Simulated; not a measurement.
# O6B2Tl6, a composed functional: a self-consistent calculation at fixed positions

Program: an electronic-structure code (development build), plane waves with its own PAW datasets. The cell matches entry 1511279 of the Crystallography Open Database, at 1.011 times its volume per atom.

## Input

Lengths are in Å, energies in eV and positions fractional. Keys for the starting density, mixing and convergence are left out.

```yaml
crystal:
  lattice:
    - [9.307667, 0.0, 0.0]
    - [-4.653833, 8.06068, 0.0]
    - [0.0, 0.0, 3.788296]
  atoms:
    - { symbol: O, position: [0.5695, 0.1593, 0.25] }
    - { symbol: O, position: [0.4102, 0.5695, 0.75] }
    - { symbol: O, position: [0.8407, 0.4102, 0.25] }
    - { symbol: O, position: [0.4305, 0.8407, 0.75] }
    - { symbol: O, position: [0.5898, 0.4305, 0.25] }
    - { symbol: O, position: [0.1593, 0.5898, 0.75] }
    - { symbol: B, position: [0.6667, 0.3333, 0.25] }
    - { symbol: B, position: [0.3334, 0.6667, 0.75] }
    - { symbol: Tl, position: [0.2963, 0.3551, 0.25] }
    - { symbol: Tl, position: [0.9412, 0.2963, 0.75] }
    - { symbol: Tl, position: [0.6449, 0.9412, 0.25] }
    - { symbol: Tl, position: [0.7037, 0.6449, 0.75] }
    - { symbol: Tl, position: [0.0588, 0.7037, 0.25] }
    - { symbol: Tl, position: [0.3551, 0.0588, 0.75] }
kpoints:
  mp_grid: { grid: [3, 3, 5], shift: [0.0, 0.0, 0.5] }
magnetization:
  spin_polarized: false
scf:
  occupations: { method: fermi_dirac, width: 0.0333 }
  lower_state_search: "off"
hamiltonian:
  pseudopotentials: { kind: paw }
  xc:
    exchange: { pbe: { weight: 1.0, kappa: 0.789, mu: 0.1495 } }
    correlation: pbe
basis:
  ecutwfc: 420
```

## Result

- Free energy: -71629.3496 eV per cell, -5116.3821 eV per atom (its zero depends on the PAW datasets)
- Energy extrapolated to zero smearing: -71629.3496 eV per cell
- Valence electrons: 120
- k-points at the start of the run: 15
- Spin: not polarised

Electrons near each atom are the smooth valence density's integral over a sphere (radii in Å: O 0.95, B 1.15, Tl 1.40). The spheres may overlap, only waves up to 11 Å⁻¹ are summed, and the values aren't ionic charges.

| Atom | Electrons |
|---|---|
| O 1 | 5.76 |
| O 2 | 5.76 |
| O 3 | 5.76 |
| O 4 | 5.76 |
| O 5 | 5.76 |
| O 6 | 5.76 |
| B 7 | 4.98 |
| B 8 | 4.98 |
| Tl 9 | 11.18 |
| Tl 10 | 11.18 |
| Tl 11 | 11.18 |
| Tl 12 | 11.18 |
| Tl 13 | 11.18 |
| Tl 14 | 11.18 |

Long-wave Fourier components of the smooth valence density, as its integral over the cell times exp(-iG·r), in electrons:

| h k l | d, Å | Re | Im |
|---|---|---|---|
| 0 1 0 | 8.061 | -15.9 | 0.00 |
| 1 0 0 | 8.061 | -15.9 | 0.00 |
| 1 -1 0 | 8.061 | -15.9 | 0.00 |
| 1 1 0 | 4.654 | -13.3 | 0.00 |
| 1 -2 0 | 4.654 | -13.3 | 0.00 |
| 2 -1 0 | 4.654 | -13.3 | 0.00 |
| 0 2 0 | 4.030 | -1.28 | 0.00 |
| 2 0 0 | 4.030 | -1.27 | 0.00 |
| 2 -2 0 | 4.030 | -1.28 | 0.00 |
| 0 1 1 | 3.429 | -11.7 | 0.00 |
| 0 1 -1 | 3.429 | 11.7 | 0.00 |
| 1 0 1 | 3.429 | 11.7 | 0.00 |
| 1 0 -1 | 3.429 | -11.7 | 0.00 |
| 1 -1 1 | 3.429 | -11.7 | 0.00 |

This state isn't known to be the ground state.
